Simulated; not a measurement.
# Ag2TeS6, r2SCAN: a self-consistent calculation at fixed positions

Program: an electronic-structure code (development build), plane waves with its own PAW datasets. The system is an isolated atom, molecule or cluster in a periodic box.

## Input

Lengths are in Å, energies in eV and positions fractional. Keys for the starting density, mixing and convergence are left out.

```yaml
crystal:
  lattice:
    - [14.707673, 0.0, 0.0]
    - [0.0, 14.14974, 0.0]
    - [0.0, 0.0, 14.369578]
  atoms:
    - { symbol: Ag, position: [0.340934034, 0.496832415, 0.349902399] }
    - { symbol: Ag, position: [0.345060072, 0.358595714, 0.568837952] }
    - { symbol: Te, position: [0.552361772, 0.462689774, 0.475607031] }
    - { symbol: S, position: [0.641943659, 0.369751884, 0.571337929] }
    - { symbol: S, position: [0.449782771, 0.354377272, 0.421104666] }
    - { symbol: S, position: [0.410073541, 0.511916127, 0.651044305] }
    - { symbol: S, position: [0.659065966, 0.470861078, 0.348955695] }
    - { symbol: S, position: [0.636150625, 0.637502151, 0.581163134] }
    - { symbol: S, position: [0.394875931, 0.645622728, 0.436600684] }
kpoints:
  mp_grid: { grid: [1, 1, 1], shift: [0.0, 0.0, 0.0] }
magnetization:
  spin_polarized: false
scf:
  occupations: { method: fermi_dirac, width: 0.0521 }
  lower_state_search: "off"
hamiltonian:
  pseudopotentials: { kind: paw }
  xc: r2scan
basis:
  ecutwfc: 500
```

## Result

- Free energy: -27624.8061 eV per cell, -3069.4229 eV per atom (its zero depends on the PAW datasets)
- Energy extrapolated to zero smearing: -27624.6584 eV per cell
- Valence electrons: 90
- k-points at the start of the run: 1
- Spin: not polarised

Electrons near each atom are the smooth valence density's integral over a sphere (radii in Å: Ag 1.40, Te 1.40, S 1.32). The spheres may overlap, only waves up to 11 Å⁻¹ are summed, and the values aren't ionic charges.

| Atom | Electrons |
|---|---|
| Ag 1 | 17.82 |
| Ag 2 | 17.82 |
| Te 3 | 14.08 |
| S 4 | 5.13 |
| S 5 | 5.30 |
| S 6 | 4.85 |
| S 7 | 5.06 |
| S 8 | 4.76 |
| S 9 | 4.87 |

Long-wave Fourier components of the smooth valence density, as its integral over the cell times exp(-iG·r), in electrons:

| h k l | d, Å | Re | Im |
|---|---|---|---|
| 1 0 0 | 14.708 | -60.9 | -20.4 |
| 0 0 1 | 14.370 | -70.6 | -9.17 |
| 0 1 0 | 14.150 | -71.5 | -18.5 |
| 1 0 1 | 10.278 | 43.7 | 19.2 |
| 1 0 -1 | 10.278 | 53.9 | 8.43 |
| 1 1 0 | 10.197 | 40.3 | 27.8 |
| 1 -1 0 | 10.197 | 56.8 | 3.62 |
| 0 1 1 | 10.082 | 57.8 | 27.8 |
| 0 1 -1 | 10.082 | 51.5 | 4.98 |
| 1 1 1 | 8.316 | -26.6 | -32.3 |
| 1 1 -1 | 8.316 | -35.1 | -8.48 |
| 1 -1 1 | 8.316 | -39.3 | 0.71 |
| 1 -1 -1 | 8.316 | -51.8 | 1.56 |
| 2 0 0 | 7.354 | 1.47 | 21.4 |

This state isn't known to be the ground state.
